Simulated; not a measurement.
# Rb2F6V2, r2SCAN: a self-consistent calculation at fixed positions

Program: an electronic-structure code (development build), plane waves with its own PAW datasets. The cell matches entry 4344528 of the Crystallography Open Database, at 0.978 times its volume per atom.

## Input

Lengths are in Å, energies in eV and positions fractional. Keys for the starting density, mixing and convergence are left out.

```yaml
crystal:
  lattice:
    - [4.15113581, 0.0, 0.0]
    - [0.0, 8.30227162, 0.0]
    - [0.0, 0.0, 4.15113581]
  atoms:
    - { symbol: Rb, position: [0.0, 0.0, 0.0], spin: 0.0 }
    - { symbol: Rb, position: [0.0, 0.5, 0.0], spin: 0.0 }
    - { symbol: F, position: [0.5, 0.25, 0.0], spin: 0.0 }
    - { symbol: F, position: [0.5, 0.75, 0.0], spin: 0.0 }
    - { symbol: F, position: [0.0, 0.25, 0.5], spin: 0.0 }
    - { symbol: F, position: [0.0, 0.75, 0.5], spin: 0.0 }
    - { symbol: F, position: [0.5, 0.0, 0.5], spin: 0.0 }
    - { symbol: F, position: [0.5, 0.5, 0.5], spin: 0.0 }
    - { symbol: V, position: [0.5, 0.25, 0.5], spin: 2.0 }
    - { symbol: V, position: [0.5, 0.75, 0.5], spin: -2.0 }
kpoints:
  mp_grid: { grid: [4, 2, 4], shift: [0.0, 0.5, 0.0] }
magnetization:
  spin_polarized: true
scf:
  occupations: { method: fermi_dirac }
hamiltonian:
  pseudopotentials: { kind: paw }
  xc: r2scan
basis:
  ecutwfc: 500
```

## Result

- Free energy: -17262.1629 eV per cell, -1726.2163 eV per atom (its zero depends on the PAW datasets)
- Energy extrapolated to zero smearing: -17262.1628 eV per cell
- Valence electrons: 86
- k-points at the start of the run: 6
- Spin: collinear
- Total spin moment of the cell: about 0.0 μB

Electrons near each atom are the smooth valence density's integral over a sphere (radii in Å: Rb 1.40, F 0.96, V 1.40). The spheres may overlap, only waves up to 11 Å⁻¹ are summed, and the values aren't ionic charges. The spin moments are the program's own, from other spheres that don't overlap.

| Atom | Electrons | Spin moment, μB |
|---|---|---|
| Rb 1 | 7.50 | 0.00 |
| Rb 2 | 7.50 | 0.00 |
| F 3 | 6.77 | 0.03 |
| F 4 | 6.77 | -0.03 |
| F 5 | 6.77 | 0.03 |
| F 6 | 6.77 | -0.03 |
| F 7 | 6.77 | 0.00 |
| F 8 | 6.77 | 0.00 |
| V 9 | 12.30 | 2.26 |
| V 10 | 12.30 | -2.26 |

Long-wave Fourier components of the smooth valence density, as its integral over the cell times exp(-iG·r), in electrons:

| h k l | d, Å | Re | Im |
|---|---|---|---|
| 0 0 1 | 4.151 | -20.9 | 0.00 |
| 0 2 0 | 4.151 | -20.9 | 0.00 |
| 1 0 0 | 4.151 | -20.9 | 0.00 |
| 0 2 1 | 2.935 | 13.7 | 0.00 |
| 0 2 -1 | 2.935 | 13.7 | 0.00 |
| 1 0 1 | 2.935 | 13.7 | 0.00 |
| 1 0 -1 | 2.935 | 13.7 | 0.00 |
| 1 2 0 | 2.935 | 13.7 | 0.00 |
| 1 -2 0 | 2.935 | 13.7 | 0.00 |
| 1 2 1 | 2.397 | 20.3 | 0.00 |
| 1 2 -1 | 2.397 | 20.3 | 0.00 |
| 1 -2 1 | 2.397 | 20.3 | 0.00 |
| 1 -2 -1 | 2.397 | 20.3 | 0.00 |
| 0 0 2 | 2.076 | 41.4 | 0.00 |

This state isn't known to be the ground state.
